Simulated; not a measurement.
# CaSnB2O6, RPBE: a self-consistent calculation at fixed positions

Program: an electronic-structure code (development build), plane waves with its own PAW datasets. The cell is a slab in vacuum. It was generated, and needn't be a real material.

## Input

Lengths are in Å, energies in eV and positions fractional. Keys for the starting density, mixing and convergence are left out.

```yaml
crystal:
  lattice:
    - [4.84677, 0.0, 0.0]
    - [0.061008, -5.980228, 0.0]
    - [0.0, 0.0, 20.00169333]
  atoms:
    - { symbol: Ca, position: [0.352632, 0.219704, 0.52715138] }
    - { symbol: Sn, position: [0.872067, 0.687582, 0.52629708] }
    - { symbol: B, position: [0.32665, 0.768919, 0.43266287] }
    - { symbol: B, position: [0.788472, 0.340929, 0.42931088] }
    - { symbol: O, position: [0.972108, 0.942474, 0.57503598] }
    - { symbol: O, position: [0.534392, 0.837915, 0.47595441] }
    - { symbol: O, position: [0.0453, 0.800466, 0.44569724] }
    - { symbol: O, position: [0.713196, 0.4006, 0.49211864] }
    - { symbol: O, position: [0.196419, 0.538607, 0.56704512] }
    - { symbol: O, position: [0.115725, 0.352959, 0.42496402] }
kpoints:
  mp_grid: { grid: [4, 3, 1], shift: [0.5, 0.0, 0.0] }
magnetization:
  spin_polarized: false
scf:
  occupations: { method: fermi_dirac, width: 0.1199 }
  lower_state_search: "off"
hamiltonian:
  pseudopotentials: { kind: paw }
  xc: rpbe
efield:
  axis: 3
  dipole_correction: true
basis:
  ecutwfc: 420
```

## Result

- Free energy: -11579.4618 eV per cell, -1157.9462 eV per atom (its zero depends on the PAW datasets)
- Energy extrapolated to zero smearing: -11579.3512 eV per cell
- Valence electrons: 66
- k-points at the start of the run: 6
- Spin: not polarised

Electrons near each atom are the smooth valence density's integral over a sphere (radii in Å: Ca 1.40, Sn 1.40, B 1.15, O 0.95). The spheres may overlap, only waves up to 11 Å⁻¹ are summed, and the values aren't ionic charges.

| Atom | Electrons |
|---|---|
| Ca 1 | 8.51 |
| Sn 2 | 13.01 |
| B 3 | 3.91 |
| B 4 | 3.57 |
| O 5 | 5.58 |
| O 6 | 5.80 |
| O 7 | 5.84 |
| O 8 | 5.93 |
| O 9 | 5.60 |
| O 10 | 5.54 |

Long-wave Fourier components of the smooth valence density, as its integral over the cell times exp(-iG·r), in electrons:

| h k l | d, Å | Re | Im |
|---|---|---|---|
| 0 0 1 | 20.002 | -62.1 | 0.77 |
| 0 0 2 | 10.001 | 51.3 | -1.63 |
| 0 0 3 | 6.667 | -36.4 | 2.58 |
| 0 1 0 | 5.980 | -7.30 | 8.78 |
| 0 1 1 | 5.730 | 5.33 | -7.60 |
| 0 1 -1 | 5.730 | 8.56 | -9.31 |
| 0 1 2 | 5.133 | -3.42 | 6.35 |
| 0 1 -2 | 5.133 | -8.53 | 8.71 |
| 0 0 4 | 5.000 | 20.8 | -3.49 |
| 1 0 0 | 4.846 | 12.9 | -1.24 |
| 1 0 1 | 4.710 | -11.4 | 1.54 |
| 1 0 -1 | 4.710 | -11.2 | -0.62 |
| 0 1 3 | 4.452 | 2.24 | -5.36 |
| 0 1 -3 | 4.452 | 7.06 | -6.74 |

This state isn't known to be the ground state.
